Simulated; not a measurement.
# MgBO4, Hartree-Fock: a self-consistent calculation at fixed positions

Program: an electronic-structure code (development build), plane waves with its own PAW datasets. The cell is a known structure type with other elements put in, at an estimated volume. It was generated, and needn't be a real material.

## Input

Lengths are in Å, energies in eV and positions fractional. Keys for the starting density, mixing and convergence are left out.

```yaml
crystal:
  lattice:
    - [0.0, 3.229067, 3.229067]
    - [3.229067, 0.0, 3.229067]
    - [3.229067, 3.229067, 0.0]
  atoms:
    - { symbol: Mg, position: [0.5, 0.5, 0.5] }
    - { symbol: B, position: [0.0, 0.0, 0.0] }
    - { symbol: O, position: [0.127, 0.127, 0.127] }
    - { symbol: O, position: [0.619, 0.127, 0.127] }
    - { symbol: O, position: [0.127, 0.127, 0.619] }
    - { symbol: O, position: [0.127, 0.619, 0.127] }
kpoints:
  mp_grid: { grid: [3, 3, 3], shift: [0, 0, 0] }
magnetization:
  spin_polarized: false
scf:
  occupations: { method: cold, width: 0.1012 }
hamiltonian:
  pseudopotentials: { kind: paw }
  xc: hf
basis:
  ecutwfc: 420
```

## Result

The hybrid ran on the mesh above. Its free energy and density were then corrected to a 5×5×5 mesh, by adding the change that a PBE run showed between the two meshes.

- Free energy: -4288.2480 eV per cell, -714.7080 eV per atom (its zero depends on the PAW datasets)
- Valence electrons: 37
- k-points at the start of the run: 4
- Spin: not polarised

Electrons near each atom are the smooth valence density's integral over a sphere (radii in Å: Mg 1.40, B 1.15, O 0.95). The spheres may overlap, only waves up to 11 Å⁻¹ are summed, and the values aren't ionic charges.

| Atom | Electrons |
|---|---|
| Mg 1 | 8.31 |
| B 2 | 5.90 |
| O 3 | 5.66 |
| O 4 | 5.66 |
| O 5 | 5.66 |
| O 6 | 5.66 |

Long-wave Fourier components of the smooth valence density, as its integral over the cell times exp(-iG·r), in electrons:

| h k l | d, Å | Re | Im |
|---|---|---|---|
| 0 0 1 | 3.729 | 0.85 | -7.39 |
| 0 1 0 | 3.729 | 0.85 | -7.39 |
| 1 0 0 | 3.729 | 0.85 | -7.39 |
| 1 1 1 | 3.729 | 0.85 | 7.39 |
| 0 1 1 | 3.229 | 7.97 | 0.00 |
| 1 0 1 | 3.229 | 7.97 | 0.00 |
| 1 1 0 | 3.229 | 7.97 | 0.00 |
| 0 1 -1 | 2.283 | 6.90 | 0.00 |
| 1 0 -1 | 2.283 | 6.90 | 0.00 |
| 1 1 2 | 2.283 | 6.90 | 0.00 |
| 1 2 1 | 2.283 | 6.90 | 0.00 |
| 1 -1 0 | 2.283 | 6.90 | 0.00 |
| 2 1 1 | 2.283 | 6.90 | 0.00 |
| 0 1 2 | 1.947 | -9.33 | -4.02 |

This state isn't known to be the ground state.
